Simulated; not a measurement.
# Os2Cl6Ge, PBE: a self-consistent calculation at fixed positions

Program: an electronic-structure code (development build), plane waves with its own PAW datasets. The cell is a known structure type with other elements put in, at an estimated volume. It was generated, and needn't be a real material.

## Input

Lengths are in Å, energies in eV and positions fractional. Keys for the starting density, mixing and convergence are left out.

```yaml
crystal:
  lattice:
    - [6.198637, 0.0, 0.0]
    - [-3.099319, 5.36818, 0.0]
    - [0.0, 0.0, 5.101628]
  atoms:
    - { symbol: Os, position: [0.3333, 0.6667, 0.695] }
    - { symbol: Os, position: [0.6667, 0.3333, 0.305] }
    - { symbol: Cl, position: [0.144, 0.856, 0.213] }
    - { symbol: Cl, position: [0.144, 0.288, 0.213] }
    - { symbol: Cl, position: [0.712, 0.856, 0.213] }
    - { symbol: Cl, position: [0.856, 0.144, 0.787] }
    - { symbol: Cl, position: [0.288, 0.144, 0.787] }
    - { symbol: Cl, position: [0.856, 0.712, 0.787] }
    - { symbol: Ge, position: [0.0, 0.0, 0.0] }
kpoints:
  mp_grid: { grid: [4, 4, 4], shift: [0.0, 0.0, 0.5] }
magnetization:
  spin_polarized: false
scf:
  occupations: { method: fermi_dirac }
  lower_state_search: "off"
hamiltonian:
  pseudopotentials: { kind: paw }
  xc: pbe
basis:
  ecutwfc: 420
```

## Result

- Free energy: -33516.9809 eV per cell, -3724.1090 eV per atom (its zero depends on the PAW datasets)
- Energy extrapolated to zero smearing: -33516.6158 eV per cell
- Valence electrons: 88
- k-points at the start of the run: 20
- Spin: not polarised

Electrons near each atom are the smooth valence density's integral over a sphere (radii in Å: Os 1.40, Cl 1.28, Ge 1.40). The spheres may overlap, only waves up to 11 Å⁻¹ are summed, and the values aren't ionic charges.

| Atom | Electrons |
|---|---|
| Os 1 | 14.13 |
| Os 2 | 14.13 |
| Cl 3 | 6.63 |
| Cl 4 | 6.63 |
| Cl 5 | 6.63 |
| Cl 6 | 6.63 |
| Cl 7 | 6.63 |
| Cl 8 | 6.63 |
| Ge 9 | 17.08 |

Long-wave Fourier components of the smooth valence density, as its integral over the cell times exp(-iG·r), in electrons:

| h k l | d, Å | Re | Im |
|---|---|---|---|
| 0 1 0 | 5.368 | 10.2 | 0.00 |
| 1 0 0 | 5.368 | 10.2 | 0.00 |
| 1 -1 0 | 5.368 | 10.2 | 0.00 |
| 0 0 1 | 5.102 | 10.8 | 0.00 |
| 0 1 1 | 3.698 | 3.88 | 0.00 |
| 0 1 -1 | 3.698 | 28.7 | 0.00 |
| 1 0 1 | 3.698 | 28.7 | 0.00 |
| 1 0 -1 | 3.698 | 3.88 | 0.00 |
| 1 -1 1 | 3.698 | 3.89 | 0.00 |
| 1 -1 -1 | 3.698 | 28.7 | 0.00 |
| 1 1 0 | 3.099 | 22.5 | 0.00 |
| 1 -2 0 | 3.099 | 22.5 | 0.00 |
| 2 -1 0 | 3.099 | 22.5 | 0.00 |
| 0 2 0 | 2.684 | -7.02 | 0.00 |

This state isn't known to be the ground state.
